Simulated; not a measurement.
# La2Pd2K2O6, PBE: a self-consistent calculation at fixed positions

Program: an electronic-structure code (development build), plane waves with its own PAW datasets. The cell is a slab in vacuum. It was generated, and needn't be a real material.

## Input

Lengths are in Å, energies in eV and positions fractional. Keys for the starting density, mixing and convergence are left out.

```yaml
crystal:
  lattice:
    - [4.214292, 0.0, 0.0]
    - [-2.277158, 6.334918, 0.0]
    - [0.0, 0.0, 19.842488]
  atoms:
    - { symbol: La, position: [0.895855, 0.586822, 0.329866] }
    - { symbol: La, position: [0.342541, 0.721503, 0.027421] }
    - { symbol: Pd, position: [0.031942, 0.096205, 0.08292] }
    - { symbol: Pd, position: [0.219431, 0.256458, 0.277169] }
    - { symbol: K, position: [0.50334, 0.91172, 0.203899] }
    - { symbol: K, position: [0.741546, 0.435679, 0.158369] }
    - { symbol: O, position: [0.097017, 0.96382, 0.312311] }
    - { symbol: O, position: [0.188635, 0.381716, 0.052606] }
    - { symbol: O, position: [0.697094, 0.268918, 0.288799] }
    - { symbol: O, position: [0.55324, 0.063576, 0.076634] }
    - { symbol: O, position: [0.357741, 0.537761, 0.254766] }
    - { symbol: O, position: [0.957753, 0.802799, 0.099371] }
kpoints:
  mp_grid: { grid: [5, 3, 1], shift: [0.0, 0.5, 0.0] }
magnetization:
  spin_polarized: false
scf:
  occupations: { method: fermi_dirac }
  lower_state_search: "off"
hamiltonian:
  pseudopotentials: { kind: paw }
  xc: pbe
basis:
  ecutwfc: 420
```

## Result

- Free energy: -32928.2138 eV per cell, -2744.0178 eV per atom (its zero depends on the PAW datasets)
- Energy extrapolated to zero smearing: -32928.1683 eV per cell
- Valence electrons: 112
- k-points at the start of the run: 8
- Spin: not polarised

Electrons near each atom are the smooth valence density's integral over a sphere (radii in Å: La 1.40, Pd 1.40, K 1.40, O 0.95). The spheres may overlap, only waves up to 11 Å⁻¹ are summed, and the values aren't ionic charges.

| Atom | Electrons |
|---|---|
| La 1 | 8.33 |
| La 2 | 8.33 |
| Pd 3 | 17.75 |
| Pd 4 | 17.80 |
| K 5 | 7.90 |
| K 6 | 7.90 |
| O 7 | 5.56 |
| O 8 | 5.65 |
| O 9 | 5.65 |
| O 10 | 5.62 |
| O 11 | 5.69 |
| O 12 | 5.65 |

Long-wave Fourier components of the smooth valence density, as its integral over the cell times exp(-iG·r), in electrons:

| h k l | d, Å | Re | Im |
|---|---|---|---|
| 0 0 1 | 19.843 | 37.1 | -79.2 |
| 0 0 2 | 9.921 | -19.5 | -23.3 |
| 0 0 3 | 6.614 | 22.7 | -5.88 |
| 0 1 0 | 6.335 | 6.02 | -15.7 |
| 0 1 1 | 6.035 | -4.21 | -1.46 |
| 0 1 -1 | 6.035 | 27.4 | 0.82 |
| 0 1 2 | 5.339 | 8.25 | -0.55 |
| 0 1 -2 | 5.339 | 10.2 | 26.2 |
| 0 0 4 | 4.961 | 8.63 | -47.3 |
| 0 1 3 | 4.575 | 3.51 | -19.1 |
| 0 1 -3 | 4.575 | -10.1 | 10.5 |
| 1 -1 0 | 4.030 | 12.9 | 3.55 |
| 0 0 5 | 3.969 | -33.8 | -24.1 |
| 1 0 0 | 3.966 | 12.4 | -15.1 |

This state isn't known to be the ground state.
